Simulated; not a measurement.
# Mg4Sn4Sr4, r2SCAN: a self-consistent calculation at fixed positions

Program: an electronic-structure code (development build), plane waves with its own PAW datasets. The cell is strained, with displaced atoms. It was generated, and needn't be a real material.

## Input

Lengths are in Å, energies in eV and positions fractional. Keys for the starting density, mixing and convergence are left out.

```yaml
crystal:
  lattice:
    - [8.133349, 0.023228, 0.014687]
    - [0.013971, 4.908252, 0.00338]
    - [0.01571, 0.006012, 8.75241]
  atoms:
    - { symbol: Mg, position: [0.643958, 0.237203, 0.074548] }
    - { symbol: Mg, position: [0.85858, 0.753299, 0.540352] }
    - { symbol: Mg, position: [0.136806, 0.243205, 0.430118] }
    - { symbol: Mg, position: [0.341848, 0.749655, 0.927813] }
    - { symbol: Sn, position: [0.280638, 0.243683, 0.079897] }
    - { symbol: Sn, position: [0.219268, 0.72039, 0.61611] }
    - { symbol: Sn, position: [0.804684, 0.265679, 0.377859] }
    - { symbol: Sn, position: [0.748376, 0.72928, 0.883345] }
    - { symbol: Sr, position: [0.524544, 0.23895, 0.689955] }
    - { symbol: Sr, position: [0.970811, 0.761484, 0.212909] }
    - { symbol: Sr, position: [0.019368, 0.273592, 0.818105] }
    - { symbol: Sr, position: [0.481111, 0.740198, 0.300874] }
kpoints:
  mp_grid: { grid: [3, 4, 2], shift: [0.0, 0.5, 0.0] }
magnetization:
  spin_polarized: false
scf:
  occupations: { method: cold, width: 0.0287 }
  lower_state_search: "off"
hamiltonian:
  pseudopotentials: { kind: paw }
  xc: r2scan
basis:
  ecutwfc: 500
```

## Result

- Free energy: -46087.5696 eV per cell, -3840.6308 eV per atom (its zero depends on the PAW datasets)
- Energy extrapolated to zero smearing: -46087.5696 eV per cell
- Valence electrons: 136
- k-points at the start of the run: 12
- Spin: not polarised

Electrons near each atom are the smooth valence density's integral over a sphere (radii in Å: Mg 1.40, Sn 1.40, Sr 1.40). The spheres may overlap, only waves up to 11 Å⁻¹ are summed, and the values aren't ionic charges.

| Atom | Electrons |
|---|---|
| Mg 1 | 8.86 |
| Mg 2 | 8.91 |
| Mg 3 | 8.89 |
| Mg 4 | 8.90 |
| Sn 5 | 12.40 |
| Sn 6 | 12.38 |
| Sn 7 | 12.48 |
| Sn 8 | 12.34 |
| Sr 9 | 8.00 |
| Sr 10 | 8.08 |
| Sr 11 | 8.06 |
| Sr 12 | 8.00 |

Long-wave Fourier components of the smooth valence density, as the integral over the cell of the density times exp(-iG·r), in electrons:

| h k l | d, Å | Re | Im |
|---|---|---|---|
| 0 0 1 | 8.752 | 0.99 | -0.37 |
| 1 0 0 | 8.133 | 5.34 | 0.24 |
| 1 0 1 | 5.969 | -12.3 | -3.18 |
| 1 0 -1 | 5.947 | -20.5 | -0.78 |
| 0 1 0 | 4.908 | -3.52 | -0.14 |
| 0 0 2 | 4.376 | 10.6 | 5.31 |
| 0 1 1 | 4.284 | -13.8 | -5.58 |
| 0 1 -1 | 4.279 | 16.4 | -0.26 |
| 1 1 0 | 4.213 | -1.61 | 0.58 |
| 1 -1 0 | 4.192 | -1.14 | -0.86 |
| 2 0 0 | 4.067 | -21.6 | 6.10 |
| 1 0 2 | 3.860 | -16.3 | 2.98 |
| 1 0 -2 | 3.848 | 18.9 | -11.8 |
| 1 1 1 | 3.800 | -11.6 | -1.91 |

This state isn't known to be the ground state.
